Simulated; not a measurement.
# EuO4CoBi2, PBE: a self-consistent calculation at fixed positions

Program: an electronic-structure code (development build), plane waves with its own PAW datasets. The cell is a known structure type with other elements put in, then strained and with its atoms displaced. It was generated, and needn't be a real material.

## Input

Lengths are in Å, energies in eV and positions fractional. Keys for the starting density, mixing and convergence are left out.

```yaml
crystal:
  lattice:
    - [3.779736, -0.001198, -0.013377]
    - [-0.001198, 3.674276, -0.04331]
    - [-0.031569, -0.102213, 8.467129]
  atoms:
    - { symbol: Eu, position: [0.955473, 0.987396, 0.014343] }
    - { symbol: O, position: [0.545357, 0.95236, 0.840731] }
    - { symbol: O, position: [0.030397, 0.516521, 0.826641] }
    - { symbol: O, position: [0.436982, 0.009831, 0.162182] }
    - { symbol: O, position: [0.976967, 0.47769, 0.134161] }
    - { symbol: Co, position: [0.920499, 0.003733, 0.511736] }
    - { symbol: Bi, position: [0.470685, 0.469435, 0.751528] }
    - { symbol: Bi, position: [0.518106, 0.499832, 0.303276] }
kpoints:
  mp_grid: { grid: [5, 5, 2], shift: [0.5, 0.0, 0.0] }
magnetization:
  spin_polarized: false
scf:
  occupations: { method: fermi_dirac }
  lower_state_search: "off"
hamiltonian:
  pseudopotentials: { kind: paw }
  xc: pbe
basis:
  ecutwfc: 420
```

## Result

- Free energy: -40943.9791 eV per cell, -5117.9974 eV per atom (its zero depends on the PAW datasets)
- Energy extrapolated to zero smearing: -40943.5465 eV per cell
- Valence electrons: 88
- k-points at the start of the run: 26
- Spin: not polarised

Electrons near each atom are the smooth valence density's integral over a sphere (radii in Å: Eu 1.40, O 0.95, Co 1.39, Bi 1.40). The spheres may overlap, only waves up to 11 Å⁻¹ are summed, and the values aren't ionic charges.

| Atom | Electrons |
|---|---|
| Eu 1 | 15.30 |
| O 2 | 5.91 |
| O 3 | 5.94 |
| O 4 | 5.74 |
| O 5 | 5.78 |
| Co 6 | 16.11 |
| Bi 7 | 13.69 |
| Bi 8 | 12.78 |

Long-wave Fourier components of the smooth valence density, as its integral over the cell times exp(-iG·r), in electrons:

| h k l | d, Å | Re | Im |
|---|---|---|---|
| 0 0 1 | 8.465 | 7.59 | 1.25 |
| 0 0 2 | 4.233 | -0.22 | 1.49 |
| 1 0 0 | 3.780 | 4.76 | 8.48 |
| 0 1 0 | 3.674 | 6.23 | -0.27 |
| 1 0 -1 | 3.461 | 1.20 | -4.05 |
| 1 0 1 | 3.442 | 3.05 | -4.00 |
| 0 1 -1 | 3.400 | 0.46 | 2.83 |
| 0 1 1 | 3.341 | -0.81 | 0.32 |
| 1 0 -2 | 2.829 | 33.3 | 18.3 |
| 0 0 3 | 2.822 | -13.5 | -6.12 |
| 1 0 2 | 2.809 | 32.1 | 0.95 |
| 0 1 -2 | 2.808 | 35.4 | 8.59 |
| 0 1 2 | 2.742 | 30.1 | -5.96 |
| 1 -1 0 | 2.635 | 16.5 | 7.51 |

This state isn't known to be the ground state.
